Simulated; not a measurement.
# YH6Sr2Nb, PBE: a self-consistent calculation at fixed positions

Program: an electronic-structure code (development build), plane waves with its own PAW datasets. The cell is a known structure type with other elements put in, at an estimated volume. It was generated, and needn't be a real material.

## Input

Lengths are in Å, energies in eV and positions fractional. Keys for the starting density, mixing and convergence are left out.

```yaml
crystal:
  lattice:
    - [0.0, 4.022731, 4.022731]
    - [4.022731, 0.0, 4.022731]
    - [4.022731, 4.022731, 0.0]
  atoms:
    - { symbol: "Y", position: [0.0, 0.0, 0.0] }
    - { symbol: H, position: [0.7335, 0.2665, 0.2665] }
    - { symbol: H, position: [0.2665, 0.7335, 0.2665] }
    - { symbol: H, position: [0.2665, 0.7335, 0.7335] }
    - { symbol: H, position: [0.7335, 0.2665, 0.7335] }
    - { symbol: H, position: [0.2665, 0.2665, 0.7335] }
    - { symbol: H, position: [0.7335, 0.7335, 0.2665] }
    - { symbol: Sr, position: [0.25, 0.25, 0.25] }
    - { symbol: Sr, position: [0.75, 0.75, 0.75] }
    - { symbol: Nb, position: [0.5, 0.5, 0.5] }
kpoints:
  mp_grid: { grid: [4, 4, 4], shift: [0.0, 0.0, 0.0] }
magnetization:
  spin_polarized: false
scf:
  occupations: { method: fermi_dirac }
  lower_state_search: "off"
hamiltonian:
  pseudopotentials: { kind: paw }
  xc: pbe
basis:
  ecutwfc: 420
```

## Result

- Free energy: -15587.1026 eV per cell, -1558.7103 eV per atom (its zero depends on the PAW datasets)
- Energy extrapolated to zero smearing: -15587.0325 eV per cell
- Valence electrons: 50
- k-points at the start of the run: 8
- Spin: not polarised

Electrons near each atom are the smooth valence density's integral over a sphere (radii in Å: Y 1.40, H 0.66, Sr 1.40, Nb 1.40). The spheres may overlap, only waves up to 11 Å⁻¹ are summed, and the values aren't ionic charges.

| Atom | Electrons |
|---|---|
| Y 1 | 9.04 |
| H 2 | 0.69 |
| H 3 | 0.69 |
| H 4 | 0.69 |
| H 5 | 0.69 |
| H 6 | 0.69 |
| H 7 | 0.69 |
| Sr 8 | 8.09 |
| Sr 9 | 8.09 |
| Nb 10 | 11.56 |

Long-wave Fourier components of the smooth valence density, as its integral over the cell times exp(-iG·r), in electrons:

| h k l | d, Å | Re | Im |
|---|---|---|---|
| 0 0 1 | 4.645 | -2.66 | 0.00 |
| 0 1 0 | 4.645 | -2.66 | 0.00 |
| 1 0 0 | 4.645 | -2.66 | 0.00 |
| 1 1 1 | 4.645 | -2.66 | 0.00 |
| 0 1 1 | 4.023 | 5.20 | 0.00 |
| 1 0 1 | 4.023 | 5.20 | 0.00 |
| 1 1 0 | 4.023 | 5.20 | 0.00 |
| 0 1 -1 | 2.845 | 18.6 | 0.00 |
| 1 0 -1 | 2.845 | 18.6 | 0.00 |
| 1 1 2 | 2.845 | 18.6 | 0.00 |
| 1 2 1 | 2.845 | 18.6 | 0.00 |
| 1 -1 0 | 2.845 | 18.6 | 0.00 |
| 2 1 1 | 2.845 | 18.6 | 0.00 |
| 0 1 2 | 2.426 | -0.95 | 0.00 |

This state isn't known to be the ground state.
